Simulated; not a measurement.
# SnSb, r2SCAN: a self-consistent calculation at fixed positions

Program: an electronic-structure code (development build), plane waves with its own PAW datasets. The cell is a known structure type with other elements put in, at an estimated volume. It was generated, and needn't be a real material.

## Input

Lengths are in Å, energies in eV and positions fractional. Keys for the starting density, mixing and convergence are left out.

```yaml
crystal:
  lattice:
    - [0.0, 3.145602, 3.145602]
    - [3.145602, 0.0, 3.145602]
    - [3.145602, 3.145602, 0.0]
  atoms:
    - { symbol: Sn, position: [0.0, 0.0, 0.0] }
    - { symbol: Sb, position: [0.25, 0.25, 0.25] }
kpoints:
  mp_grid: { grid: [5, 5, 5], shift: [0.0, 0.0, 0.0] }
magnetization:
  spin_polarized: false
scf:
  occupations: { method: cold, width: 0.1773 }
  lower_state_search: "off"
hamiltonian:
  pseudopotentials: { kind: paw }
  xc: r2scan
basis:
  ecutwfc: 500
```

## Result

- Free energy: -12536.8036 eV per cell, -6268.4018 eV per atom (its zero depends on the PAW datasets)
- Energy extrapolated to zero smearing: -12536.7957 eV per cell
- Valence electrons: 29
- k-points at the start of the run: 10
- Spin: not polarised

Electrons near each atom are the smooth valence density's integral over a sphere (radii in Å: Sn 1.40, Sb 1.40). The spheres may overlap, only waves up to 11 Å⁻¹ are summed, and the values aren't ionic charges.

| Atom | Electrons |
|---|---|
| Sn 1 | 12.40 |
| Sb 2 | 13.28 |

Long-wave Fourier components of the smooth valence density, as the integral over the cell of the density times exp(-iG·r), in electrons:

| h k l | d, Å | Re | Im |
|---|---|---|---|
| 0 0 1 | 3.632 | 9.41 | -10.2 |
| 0 1 0 | 3.632 | 9.41 | -10.2 |
| 1 0 0 | 3.632 | 9.41 | -10.2 |
| 1 1 1 | 3.632 | 9.41 | 10.2 |
| 0 1 1 | 3.146 | -0.74 | 0.00 |
| 1 0 1 | 3.146 | -0.74 | 0.00 |
| 1 1 0 | 3.146 | -0.74 | 0.00 |
| 0 1 -1 | 2.224 | 12.6 | 0.00 |
| 1 0 -1 | 2.224 | 12.6 | 0.00 |
| 1 1 2 | 2.224 | 12.6 | 0.00 |
| 1 2 1 | 2.224 | 12.6 | 0.00 |
| 1 -1 0 | 2.224 | 12.6 | 0.00 |
| 2 1 1 | 2.224 | 12.6 | 0.00 |
| 0 1 2 | 1.897 | 4.80 | 5.42 |

This state isn't known to be the ground state.
